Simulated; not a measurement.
# C5NOH9, r2SCAN: a self-consistent calculation at fixed positions

Program: an electronic-structure code (development build), plane waves with its own PAW datasets. The system is an isolated atom, molecule or cluster in a periodic box.

## Input

Lengths are in Å, energies in eV and positions fractional. Keys for the starting density, mixing and convergence are left out.

```yaml
crystal:
  lattice:
    - [14.884415, 0.0, 0.0]
    - [0.0, 15.601205, 0.0]
    - [0.0, 0.0, 14.838741]
  atoms:
    - { symbol: C, position: [0.526510884, 0.448897172, 0.584986852] }
    - { symbol: "N", position: [0.451489181, 0.504053105, 0.564263712] }
    - { symbol: C, position: [0.484211479, 0.589644315, 0.551908027] }
    - { symbol: O, position: [0.47076411, 0.644019522, 0.608068919] }
    - { symbol: C, position: [0.570391513, 0.414817841, 0.49701042] }
    - { symbol: C, position: [0.50811758, 0.437961208, 0.420219482] }
    - { symbol: C, position: [0.430997119, 0.477757339, 0.468671737] }
    - { symbol: H, position: [0.568642474, 0.47595926, 0.625728052] }
    - { symbol: H, position: [0.495735823, 0.385843434, 0.619285664] }
    - { symbol: H, position: [0.526741444, 0.612166807, 0.500320865] }
    - { symbol: H, position: [0.626876538, 0.452776005, 0.489208041] }
    - { symbol: H, position: [0.580486122, 0.355980478, 0.502189223] }
    - { symbol: H, position: [0.489006143, 0.379386554, 0.389108743] }
    - { symbol: H, position: [0.537559285, 0.48775233, 0.374271948] }
    - { symbol: H, position: [0.400129018, 0.534383951, 0.431495586] }
    - { symbol: H, position: [0.373123462, 0.438028462, 0.462992698] }
kpoints:
  mp_grid: { grid: [1, 1, 1], shift: [0.0, 0.0, 0.0] }
magnetization:
  spin_polarized: false
scf:
  occupations: { method: fixed }
  lower_state_search: "off"
hamiltonian:
  pseudopotentials: { kind: paw }
  xc: r2scan
basis:
  ecutwfc: 500
```

## Result

- Free energy: -2353.0554 eV per cell, -147.0660 eV per atom (its zero depends on the PAW datasets)
- Valence electrons: 40
- k-points at the start of the run: 1
- Spin: not polarised

Electrons near each atom are the smooth valence density's integral over a sphere (radii in Å: C 1.06, N 1.02, O 0.95, H 0.66). The spheres may overlap, only waves up to 11 Å⁻¹ are summed, and the values aren't ionic charges.

| Atom | Electrons |
|---|---|
| C 1 | 4.80 |
| N 2 | 5.53 |
| C 3 | 5.33 |
| O 4 | 5.97 |
| C 5 | 4.93 |
| C 6 | 4.75 |
| C 7 | 4.73 |
| H 8 | 1.06 |
| H 9 | 0.78 |
| H 10 | 0.93 |
| H 11 | 0.96 |
| H 12 | 1.11 |
| H 13 | 0.92 |
| H 14 | 0.85 |
| H 15 | 0.84 |
| H 16 | 0.92 |

Long-wave Fourier components of the smooth valence density, as its integral over the cell times exp(-iG·r), in electrons:

| h k l | d, Å | Re | Im |
|---|---|---|---|
| 0 1 0 | 15.601 | -34.0 | -0.37 |
| 1 0 0 | 14.884 | -37.0 | -1.57 |
| 0 0 1 | 14.839 | -34.9 | 5.74 |
| 1 1 0 | 10.769 | 33.8 | 1.41 |
| 1 -1 0 | 10.769 | 29.0 | 1.57 |
| 0 1 1 | 10.752 | 26.0 | -3.25 |
| 0 1 -1 | 10.752 | 33.8 | 4.85 |
| 1 0 1 | 10.509 | 32.7 | -4.32 |
| 1 0 -1 | 10.509 | 31.8 | 6.94 |
| 1 1 1 | 8.716 | -26.0 | 3.09 |
| 1 1 -1 | 8.716 | -33.1 | -6.42 |
| 1 -1 1 | 8.716 | -29.4 | 2.25 |
| 1 -1 -1 | 8.716 | -21.4 | -4.21 |
| 0 2 0 | 7.801 | 19.9 | 2.98 |

This state isn't known to be the ground state.
